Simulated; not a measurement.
# Ga2Ru2, PBE with spin-orbit coupling: a self-consistent calculation at fixed positions

Program: an electronic-structure code (development build), plane waves with its own PAW datasets. The cell is strained, with displaced atoms. It was generated, and needn't be a real material.

## Input

Lengths are in Å, energies in eV and positions fractional. Keys for the starting density, mixing and convergence are left out.

```yaml
crystal:
  lattice:
    - [3.026966, -0.006148, -3.024928]
    - [-0.00382, 3.02706, 0.002328]
    - [3.027902, -0.001492, 3.025864]
  atoms:
    - { symbol: Ga, position: [0.009178, 0.002348, 0.997372] }
    - { symbol: Ga, position: [0.503798, 0.019276, 0.501193] }
    - { symbol: Ru, position: [0.992965, 0.501572, 0.496299], spin: 2, spin_axis: [0.70734, -0.00035, 0.70687] }
    - { symbol: Ru, position: [0.492342, 0.515486, 0.988464], spin: 2, spin_axis: [0.70734, -0.00035, 0.70687] }
kpoints:
  mp_grid: { grid: [4, 6, 4], shift: [0.5, 0.5, 0.5] }
magnetization:
  noncollinear: true
  spin_orbit: true
scf:
  occupations: { method: fermi_dirac, width: 0.0112 }
hamiltonian:
  pseudopotentials: { kind: paw_fr }
  xc: pbe
basis:
  ecutwfc: 420
```

## Result

- Free energy: -19327.7039 eV per cell, -4831.9260 eV per atom (its zero depends on the PAW datasets)
- Energy extrapolated to zero smearing: -19327.7037 eV per cell
- Valence electrons: 58
- k-points at the start of the run: 96
- Spin: spinor wavefunctions, with every site's spin moment under 0.01 μB

Electrons near each atom are the smooth valence density's integral over a sphere (radii in Å: Ga 1.40, Ru 1.40). The spheres may overlap, only waves up to 11 Å⁻¹ are summed, and the values aren't ionic charges.

| Atom | Electrons |
|---|---|
| Ga 1 | 12.45 |
| Ga 2 | 12.45 |
| Ru 3 | 15.36 |
| Ru 4 | 15.36 |

Long-wave Fourier components of the smooth valence density, as the integral over the cell of the density times exp(-iG·r), in electrons:

| h k l | d, Å | Re | Im |
|---|---|---|---|
| 0 0 1 | 4.281 | -0.03 | 0.87 |
| 1 0 0 | 4.279 | -0.01 | -0.41 |
| 1 0 1 | 3.027 | -1.20 | -2.53 |
| 0 1 0 | 3.027 | -1.29 | -0.20 |
| 1 0 -1 | 3.025 | -1.30 | -0.80 |
| 1 -1 0 | 2.475 | -0.04 | -0.41 |
| 0 1 -1 | 2.472 | 0.16 | 1.75 |
| 0 1 1 | 2.471 | 0.07 | 1.36 |
| 1 1 0 | 2.468 | 0.06 | -0.07 |
| 1 -1 1 | 2.143 | 27.3 | 2.35 |
| 1 -1 -1 | 2.142 | 27.4 | 0.99 |
| 0 0 2 | 2.140 | 27.3 | 1.35 |
| 2 0 0 | 2.140 | 27.3 | -0.01 |
| 1 1 -1 | 2.138 | 27.2 | -2.35 |

This state isn't known to be the ground state.
